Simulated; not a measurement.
# PdF6K2, PBE: a self-consistent calculation at fixed positions

Program: an electronic-structure code (development build), plane waves with its own PAW datasets. The cell is a known structure type with other elements put in, at an estimated volume. It was generated, and needn't be a real material.

## Input

Lengths are in Å, energies in eV and positions fractional. Keys for the starting density, mixing and convergence are left out.

```yaml
crystal:
  lattice:
    - [2.887899, 5.001985, 0.0]
    - [-2.887899, 5.001985, 0.0]
    - [0.0, 0.0, 4.500647]
  atoms:
    - { symbol: Pd, position: [0.0, 0.0, 0.0] }
    - { symbol: F, position: [0.3254, 0.8373, 0.2299] }
    - { symbol: F, position: [0.8373, 0.3254, 0.2299] }
    - { symbol: F, position: [0.8373, 0.8373, 0.2299] }
    - { symbol: F, position: [0.1627, 0.1627, 0.7701] }
    - { symbol: F, position: [0.1627, 0.6746, 0.7701] }
    - { symbol: F, position: [0.6746, 0.1627, 0.7701] }
    - { symbol: K, position: [0.3333, 0.3334, 0.2955] }
    - { symbol: K, position: [0.6667, 0.6666, 0.7045] }
kpoints:
  mp_grid: { grid: [4, 4, 4], shift: [0.0, 0.0, 0.5] }
magnetization:
  spin_polarized: false
scf:
  occupations: { method: fermi_dirac }
  lower_state_search: "off"
hamiltonian:
  pseudopotentials: { kind: paw }
  xc: pbe
basis:
  ecutwfc: 420
```

## Result

- Free energy: -14900.8936 eV per cell, -1655.6548 eV per atom (its zero depends on the PAW datasets)
- Energy extrapolated to zero smearing: -14900.8935 eV per cell
- Valence electrons: 78
- k-points at the start of the run: 20
- Spin: not polarised

Electrons near each atom are the smooth valence density's integral over a sphere (radii in Å: Pd 1.40, F 0.96, K 1.40). The spheres may overlap, only waves up to 11 Å⁻¹ are summed, and the values aren't ionic charges.

| Atom | Electrons |
|---|---|
| Pd 1 | 18.05 |
| F 2 | 6.68 |
| F 3 | 6.68 |
| F 4 | 6.68 |
| F 5 | 6.68 |
| F 6 | 6.68 |
| F 7 | 6.68 |
| K 8 | 7.83 |
| K 9 | 7.83 |

Long-wave Fourier components of the smooth valence density, as its integral over the cell times exp(-iG·r), in electrons:

| h k l | d, Å | Re | Im |
|---|---|---|---|
| 0 1 0 | 5.002 | 15.4 | 0.00 |
| 1 0 0 | 5.002 | 15.4 | 0.00 |
| 1 1 0 | 5.002 | 15.4 | 0.00 |
| 0 0 1 | 4.501 | 15.3 | 0.00 |
| 0 1 1 | 3.346 | 14.7 | 0.00 |
| 0 1 -1 | 3.346 | 14.4 | 0.00 |
| 1 0 1 | 3.346 | 14.7 | 0.00 |
| 1 0 -1 | 3.346 | 14.4 | 0.00 |
| 1 1 1 | 3.346 | 14.4 | 0.00 |
| 1 1 -1 | 3.346 | 14.7 | 0.00 |
| 1 2 0 | 2.888 | 10.0 | 0.00 |
| 1 -1 0 | 2.888 | 10.0 | 0.00 |
| 2 1 0 | 2.888 | 10.0 | 0.00 |
| 0 2 0 | 2.501 | -9.06 | 0.00 |

This state isn't known to be the ground state.
